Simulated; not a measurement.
# Ca2Rh2Sn2, a composed functional: a self-consistent calculation at fixed positions

Program: an electronic-structure code (development build), plane waves with its own PAW datasets. The cell is a known structure type with other elements put in, at an estimated volume. It was generated, and needn't be a real material.

## Input

Lengths are in Å, energies in eV and positions fractional. Keys for the starting density, mixing and convergence are left out.

```yaml
crystal:
  lattice:
    - [4.614878, 0.0, 0.0]
    - [-2.307439, 3.996603, 0.0]
    - [0.0, 0.0, 7.562253]
  atoms:
    - { symbol: Ca, position: [0.0, 0.0, 0.247] }
    - { symbol: Ca, position: [0.0, 0.0, 0.747] }
    - { symbol: Rh, position: [0.3333, 0.6667, 0.0518] }
    - { symbol: Rh, position: [0.6666, 0.3333, 0.5518] }
    - { symbol: Sn, position: [0.3333, 0.6667, 0.467] }
    - { symbol: Sn, position: [0.6666, 0.3333, 0.967] }
kpoints:
  mp_grid: { grid: [3, 3, 1], shift: [0, 0, 0] }
magnetization:
  spin_polarized: false
scf:
  occupations: { method: fermi_dirac }
hamiltonian:
  pseudopotentials: { kind: paw }
  xc: { preset: r2scan0, exx: 0.271 }
basis:
  ecutwfc: 500
```

## Result

The hybrid ran on the mesh above. Its free energy and density were then corrected to a 5×5×3 mesh, by adding the change that an r2SCAN run showed between the two meshes.

- Free energy: -28550.8201 eV per cell, -4758.4700 eV per atom (its zero depends on the PAW datasets)
- Valence electrons: 82
- k-points at the start of the run: 4
- Spin: not polarised

Electrons near each atom are the smooth valence density's integral over a sphere (radii in Å: Ca 1.40, Rh 1.40, Sn 1.40). The spheres may overlap, only waves up to 11 Å⁻¹ are summed, and the values aren't ionic charges.

| Atom | Electrons |
|---|---|
| Ca 1 | 8.43 |
| Ca 2 | 8.43 |
| Rh 3 | 16.26 |
| Rh 4 | 16.26 |
| Sn 5 | 12.29 |
| Sn 6 | 12.29 |

Long-wave Fourier components of the smooth valence density, as its integral over the cell times exp(-iG·r), in electrons:

| h k l | d, Å | Re | Im |
|---|---|---|---|
| 0 1 0 | 3.997 | -9.43 | 0.00 |
| 1 0 0 | 3.997 | -9.44 | -0.01 |
| 1 -1 0 | 3.997 | -9.44 | -0.01 |
| 0 0 2 | 3.781 | 24.7 | -8.13 |
| 0 1 1 | 3.534 | 10.1 | 4.32 |
| 0 1 -1 | 3.534 | -10.1 | 4.32 |
| 1 0 1 | 3.534 | -10.1 | -4.32 |
| 1 0 -1 | 3.534 | 10.1 | -4.32 |
| 1 -1 1 | 3.534 | 10.1 | 4.32 |
| 1 -1 -1 | 3.534 | -10.1 | 4.32 |
| 0 1 2 | 2.747 | -25.0 | 2.59 |
| 0 1 -2 | 2.747 | -25.0 | -2.59 |
| 1 0 2 | 2.747 | -25.0 | 2.59 |
| 1 0 -2 | 2.747 | -25.0 | -2.60 |

This state isn't known to be the ground state.
